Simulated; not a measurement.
# F6ZnRb2Na, Hartree-Fock: a self-consistent calculation at fixed positions

Program: an electronic-structure code (development build), plane waves with its own PAW datasets. The cell is a known structure type with other elements put in, at an estimated volume. It was generated, and needn't be a real material.

## Input

Lengths are in Å, energies in eV and positions fractional. Keys for the starting density, mixing and convergence are left out.

```yaml
crystal:
  lattice:
    - [0.0, 5.86569, 0.0]
    - [5.86569, 0.0, 0.0]
    - [2.932845, 2.932845, -4.293903]
  atoms:
    - { symbol: F, position: [0.231, 0.231, 0.538] }
    - { symbol: F, position: [0.769, 0.769, 0.462] }
    - { symbol: Zn, position: [0.0, 0.0, 0.0] }
    - { symbol: Rb, position: [0.75, 0.25, 0.5] }
    - { symbol: Rb, position: [0.25, 0.75, 0.5] }
    - { symbol: F, position: [0.221, 0.221, 0.0] }
    - { symbol: F, position: [0.221, 0.779, 0.0] }
    - { symbol: F, position: [0.779, 0.779, 0.0] }
    - { symbol: F, position: [0.779, 0.221, 0.0] }
    - { symbol: Na, position: [0.5, 0.5, 0.0] }
kpoints:
  mp_grid: { grid: [2, 2, 3], shift: [0, 0, 0] }
magnetization:
  spin_polarized: false
scf:
  occupations: { method: gaussian, width: 0.0121 }
hamiltonian:
  pseudopotentials: { kind: paw }
  xc: hf
basis:
  ecutwfc: 420
```

## Result

The hybrid ran on the mesh above. Its free energy and density were then corrected to a 4×4×4 mesh, by adding the change that a PBE run showed between the two meshes.

- Free energy: -16013.6857 eV per cell, -1601.3686 eV per atom (its zero depends on the PAW datasets)
- Valence electrons: 81
- k-points at the start of the run: 6
- Spin: not polarised

Electrons near each atom are the smooth valence density's integral over a sphere (radii in Å: F 0.96, Zn 1.40, Rb 1.40, Na 1.40). The spheres may overlap, only waves up to 11 Å⁻¹ are summed, and the values aren't ionic charges.

| Atom | Electrons |
|---|---|
| F 1 | 6.85 |
| F 2 | 6.85 |
| Zn 3 | 12.75 |
| Rb 4 | 7.46 |
| Rb 5 | 7.46 |
| F 6 | 6.78 |
| F 7 | 6.80 |
| F 8 | 6.78 |
| F 9 | 6.80 |
| Na 10 | 8.34 |

Long-wave Fourier components of the smooth valence density, as its integral over the cell times exp(-iG·r), in electrons:

| h k l | d, Å | Re | Im |
|---|---|---|---|
| 0 1 0 | 4.844 | 8.51 | 0.00 |
| 0 1 1 | 4.844 | 8.51 | 0.00 |
| 1 0 0 | 4.844 | 8.51 | 0.00 |
| 1 0 1 | 4.844 | 8.51 | 0.00 |
| 0 0 1 | 4.294 | 18.1 | 0.00 |
| 1 1 1 | 4.148 | 19.0 | 0.00 |
| 1 -1 0 | 4.148 | 18.9 | 0.00 |
| 1 1 0 | 2.983 | 13.0 | 0.00 |
| 1 1 2 | 2.983 | 13.0 | 0.00 |
| 1 -1 1 | 2.983 | 13.0 | 0.00 |
| 1 -1 -1 | 2.983 | 13.0 | 0.00 |
| 0 2 1 | 2.933 | 13.5 | 0.00 |
| 2 0 1 | 2.933 | 13.5 | 0.00 |
| 0 1 2 | 2.573 | 1.48 | 0.00 |

This state isn't known to be the ground state.
